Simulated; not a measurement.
# YGa4TiEu, a composed functional: a self-consistent calculation at fixed positions

Program: an electronic-structure code (development build), plane waves with its own PAW datasets. The cell is a crystal's, with a point defect. It was generated, and needn't be a real material.

## Input

Lengths are in Å, energies in eV and positions fractional. Keys for the starting density, mixing and convergence are left out.

```yaml
crystal:
  lattice:
    - [-3.634012, 3.635681, 2.974757]
    - [3.631001, -3.631318, 2.965732]
    - [3.630284, 3.62759, -2.969417]
  atoms:
    - { symbol: "Y", position: [0.929031, 0.953293, 0.988141] }
    - { symbol: Ga, position: [0.28035, 0.301156, 0.572591] }
    - { symbol: Ga, position: [0.255286, 0.649989, 0.960509] }
    - { symbol: Ga, position: [0.687024, 0.671603, 0.387498] }
    - { symbol: Ga, position: [0.702639, 0.319833, 0.996479] }
    - { symbol: Ti, position: [0.765753, 0.256587, 0.505402] }
    - { symbol: Eu, position: [0.240542, 0.731484, 0.52366] }
kpoints:
  mp_grid: { grid: [4, 4, 4], shift: [0.0, 0.0, 0.0] }
magnetization:
  spin_polarized: false
scf:
  occupations: { method: gaussian, width: 0.0207 }
  lower_state_search: standard
hamiltonian:
  pseudopotentials: { kind: paw }
  xc: { exchange: r2scan, correlation: pbe }
basis:
  ecutwfc: 500
```

## Result

- Free energy: -30295.8294 eV per cell, -4327.9756 eV per atom (its zero depends on the PAW datasets)
- Energy extrapolated to zero smearing: -30295.8289 eV per cell
- Valence electrons: 92
- k-points at the start of the run: 36
- Spin: not polarised

Electrons near each atom are the smooth valence density's integral over a sphere (radii in Å: Y 1.40, Ga 1.40, Ti 1.40, Eu 1.40). The spheres may overlap, only waves up to 11 Å⁻¹ are summed, and the values aren't ionic charges.

| Atom | Electrons |
|---|---|
| Y 1 | 8.70 |
| Ga 2 | 12.03 |
| Ga 3 | 11.99 |
| Ga 4 | 11.95 |
| Ga 5 | 11.94 |
| Ti 6 | 10.62 |
| Eu 7 | 14.90 |

Long-wave Fourier components of the smooth valence density, as its integral over the cell times exp(-iG·r), in electrons:

| h k l | d, Å | Re | Im |
|---|---|---|---|
| 1 -1 0 | 5.138 | -10.2 | 2.35 |
| 0 0 1 | 5.133 | -11.7 | 3.64 |
| 1 0 0 | 4.602 | -1.26 | -1.30 |
| 1 0 -1 | 4.600 | -8.46 | 6.18 |
| 0 1 0 | 4.596 | -14.4 | 3.82 |
| 0 1 -1 | 4.595 | -1.79 | -0.82 |
| 1 -1 1 | 3.632 | -8.89 | -7.10 |
| 1 -1 -1 | 3.631 | -3.41 | 4.39 |
| 1 1 -1 | 2.970 | 23.7 | 3.71 |
| 2 -1 0 | 2.853 | 13.0 | 6.90 |
| 2 -1 -1 | 2.852 | 14.1 | 0.86 |
| 1 0 1 | 2.850 | 16.2 | 7.43 |
| 1 0 -2 | 2.849 | 14.6 | -1.25 |
| 1 -2 1 | 2.849 | 17.0 | -0.82 |

This state isn't known to be the ground state.
